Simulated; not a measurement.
# ZrSi2, r2SCAN: a self-consistent calculation at fixed positions

Program: an electronic-structure code (development build), plane waves with its own PAW datasets. The cell is a known structure type with other elements put in, then strained and with its atoms displaced. It was generated, and needn't be a real material.

## Input

Lengths are in Å, energies in eV and positions fractional. Keys for the starting density, mixing and convergence are left out.

```yaml
crystal:
  lattice:
    - [1.724051, 3.149202, -0.123553]
    - [-1.600023, 3.077595, -0.034838]
    - [-0.093805, -0.096694, 3.836745]
  atoms:
    - { symbol: Zr, position: [0.984917, 0.014176, 0.003396] }
    - { symbol: Si, position: [0.331959, 0.343118, 0.498399] }
    - { symbol: Si, position: [0.681337, 0.64742, 0.487642] }
kpoints:
  mp_grid: { grid: [6, 6, 5], shift: [0.5, 0.5, 0.5] }
magnetization:
  spin_polarized: false
scf:
  occupations: { method: fermi_dirac }
  lower_state_search: "off"
hamiltonian:
  pseudopotentials: { kind: paw }
  xc: r2scan
basis:
  ecutwfc: 500
```

## Result

- Free energy: -5471.1737 eV per cell, -1823.7246 eV per atom (its zero depends on the PAW datasets)
- Energy extrapolated to zero smearing: -5471.1522 eV per cell
- Valence electrons: 20
- k-points at the start of the run: 90
- Spin: not polarised

Electrons near each atom are the smooth valence density's integral over a sphere (radii in Å: Zr 1.40, Si 1.40). The spheres may overlap, only waves up to 11 Å⁻¹ are summed, and the values aren't ionic charges.

| Atom | Electrons |
|---|---|
| Zr 1 | 10.42 |
| Si 2 | 4.89 |
| Si 3 | 4.90 |

Long-wave Fourier components of the smooth valence density, as its integral over the cell times exp(-iG·r), in electrons:

| h k l | d, Å | Re | Im |
|---|---|---|---|
| 0 0 1 | 3.829 | 3.74 | -0.34 |
| 1 1 0 | 3.108 | 5.03 | 0.05 |
| 1 0 0 | 2.977 | 4.85 | 0.63 |
| 0 1 0 | 2.881 | 4.42 | -0.56 |
| 1 1 -1 | 2.474 | 5.21 | 0.10 |
| 1 0 -1 | 2.432 | 4.89 | 0.49 |
| 1 1 1 | 2.358 | 4.62 | -0.06 |
| 0 1 1 | 2.325 | 4.59 | -0.42 |
| 0 1 -1 | 2.280 | 4.34 | -0.27 |
| 1 0 1 | 2.277 | 4.25 | 0.28 |
| 0 0 2 | 1.915 | 2.82 | -0.11 |
| 2 1 0 | 1.790 | 2.12 | 0.26 |
| 1 2 0 | 1.727 | 1.83 | -0.19 |
| 1 1 -2 | 1.667 | 2.14 | 0.09 |

This state isn't known to be the ground state.
